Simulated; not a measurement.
# Rh2Pb4, HSE06: a self-consistent calculation at fixed positions

Program: an electronic-structure code (development build), plane waves with its own PAW datasets. The cell is a known structure type with other elements put in, then strained and with its atoms displaced. It was generated, and needn't be a real material.

## Input

Lengths are in Å, energies in eV and positions fractional. Keys for the starting density, mixing and convergence are left out.

```yaml
crystal:
  lattice:
    - [-3.402026, 3.451382, 3.008617]
    - [3.352059, -3.402827, 2.892882]
    - [3.429649, 3.430449, -2.951578]
  atoms:
    - { symbol: Rh, position: [0.232476, 0.185558, 0.955665] }
    - { symbol: Rh, position: [0.798377, 0.764413, 0.009441] }
    - { symbol: Pb, position: [0.663193, 0.153114, 0.8181] }
    - { symbol: Pb, position: [0.187343, 0.386792, 0.475585] }
    - { symbol: Pb, position: [0.344126, 0.832448, 0.093002] }
    - { symbol: Pb, position: [0.819031, 0.661737, 0.521645] }
kpoints:
  mp_grid: { grid: [2, 3, 2], shift: [0, 0, 0] }
magnetization:
  spin_polarized: false
scf:
  occupations: { method: fermi_dirac, width: 0.0132 }
hamiltonian:
  pseudopotentials: { kind: paw }
  xc: hse06
basis:
  ecutwfc: 420
```

## Result

The hybrid ran on the mesh above. Its free energy and density were then corrected to a 4×4×4 mesh, by adding the change that a PBE run showed between the two meshes.

- Free energy: -60449.6425 eV per cell, -10074.9404 eV per atom (its zero depends on the PAW datasets)
- Valence electrons: 90
- k-points at the start of the run: 8
- Spin: not polarised

Electrons near each atom are the smooth valence density's integral over a sphere (radii in Å: Rh 1.40, Pb 1.40). The spheres may overlap, only waves up to 11 Å⁻¹ are summed, and the values aren't ionic charges.

| Atom | Electrons |
|---|---|
| Rh 1 | 16.36 |
| Rh 2 | 16.27 |
| Pb 3 | 12.03 |
| Pb 4 | 12.01 |
| Pb 5 | 12.10 |
| Pb 6 | 12.10 |

Long-wave Fourier components of the smooth valence density, as its integral over the cell times exp(-iG·r), in electrons:

| h k l | d, Å | Re | Im |
|---|---|---|---|
| 0 0 1 | 4.850 | 20.0 | 6.69 |
| 1 -1 0 | 4.810 | 15.3 | -4.45 |
| 1 0 0 | 4.516 | 2.86 | -0.46 |
| 1 0 -1 | 4.489 | 1.28 | -1.82 |
| 0 1 -1 | 4.443 | 11.4 | -0.97 |
| 0 1 0 | 4.414 | 4.47 | 3.56 |
| 1 -1 1 | 3.441 | 7.66 | -6.42 |
| 1 -1 -1 | 3.390 | 2.00 | -5.69 |
| 1 1 -1 | 2.950 | 6.39 | -5.01 |
| 2 -1 0 | 2.740 | 23.8 | -0.29 |
| 1 0 1 | 2.737 | -12.8 | -3.22 |
| 2 -1 -1 | 2.721 | -16.7 | 0.03 |
| 0 1 -2 | 2.721 | -23.5 | 8.07 |
| 1 0 -2 | 2.719 | 9.54 | -6.05 |

This state isn't known to be the ground state.
